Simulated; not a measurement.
# NdNi, r2SCAN: a self-consistent calculation at fixed positions

Program: an electronic-structure code (development build), plane waves with its own PAW datasets. The cell is a known structure type with other elements put in, then strained and with its atoms displaced. It was generated, and needn't be a real material.

## Input

Lengths are in Å, energies in eV and positions fractional. Keys for the starting density, mixing and convergence are left out.

```yaml
crystal:
  lattice:
    - [3.546048, -0.045393, 0.004206]
    - [-0.045393, 3.626003, 0.035986]
    - [0.004206, 0.035986, 3.744704]
  atoms:
    - { symbol: Nd, position: [0.509108, 0.462105, 0.538401], spin: 3.0 }
    - { symbol: Ni, position: [0.999833, 0.005318, 0.999344], spin: -2.0 }
kpoints:
  mp_grid: { grid: [5, 5, 5], shift: [0.5, 0.5, 0.0] }
magnetization:
  spin_polarized: true
scf:
  occupations: { method: fermi_dirac }
hamiltonian:
  pseudopotentials: { kind: paw }
  xc: r2scan
basis:
  ecutwfc: 500
```

## Result

- Free energy: -13190.7691 eV per cell, -6595.3845 eV per atom (its zero depends on the PAW datasets)
- Energy extrapolated to zero smearing: -13190.7246 eV per cell
- Valence electrons: 32
- k-points at the start of the run: 63
- Spin: collinear
- Total spin moment of the cell: about 3.4 μB

Electrons near each atom are the smooth valence density's integral over a sphere (radii in Å: Nd 1.40, Ni 1.38). The spheres may overlap, only waves up to 11 Å⁻¹ are summed, and the values aren't ionic charges. The spin moments are the program's own, from other spheres that don't overlap.

| Atom | Electrons | Spin moment, μB |
|---|---|---|
| Nd 1 | 11.53 | 3.34 |
| Ni 2 | 17.34 | -0.34 |

Long-wave Fourier components of the smooth valence density, as the integral over the cell of the density times exp(-iG·r), in electrons:

| h k l | d, Å | Re | Im |
|---|---|---|---|
| 0 0 1 | 3.744 | 6.96 | 2.07 |
| 0 1 0 | 3.625 | 7.00 | -2.41 |
| 1 0 0 | 3.545 | 6.85 | 0.47 |
| 0 1 1 | 2.630 | 18.2 | -0.39 |
| 0 1 -1 | 2.579 | 17.3 | 1.95 |
| 1 0 1 | 2.578 | 17.6 | -1.48 |
| 1 0 -1 | 2.571 | 17.7 | 0.91 |
| 1 -1 0 | 2.567 | 17.6 | -1.09 |
| 1 1 0 | 2.503 | 17.3 | 0.50 |
| 1 -1 -1 | 2.129 | 7.17 | 0.54 |
| 1 -1 1 | 2.106 | 7.68 | 2.32 |
| 1 1 1 | 2.096 | 7.18 | -0.09 |
| 1 1 -1 | 2.066 | 7.48 | -1.84 |
| 0 0 2 | 1.872 | 12.3 | -1.13 |

This state isn't known to be the ground state. An open f shell has many self-consistent states, and a run often ends in a higher one.
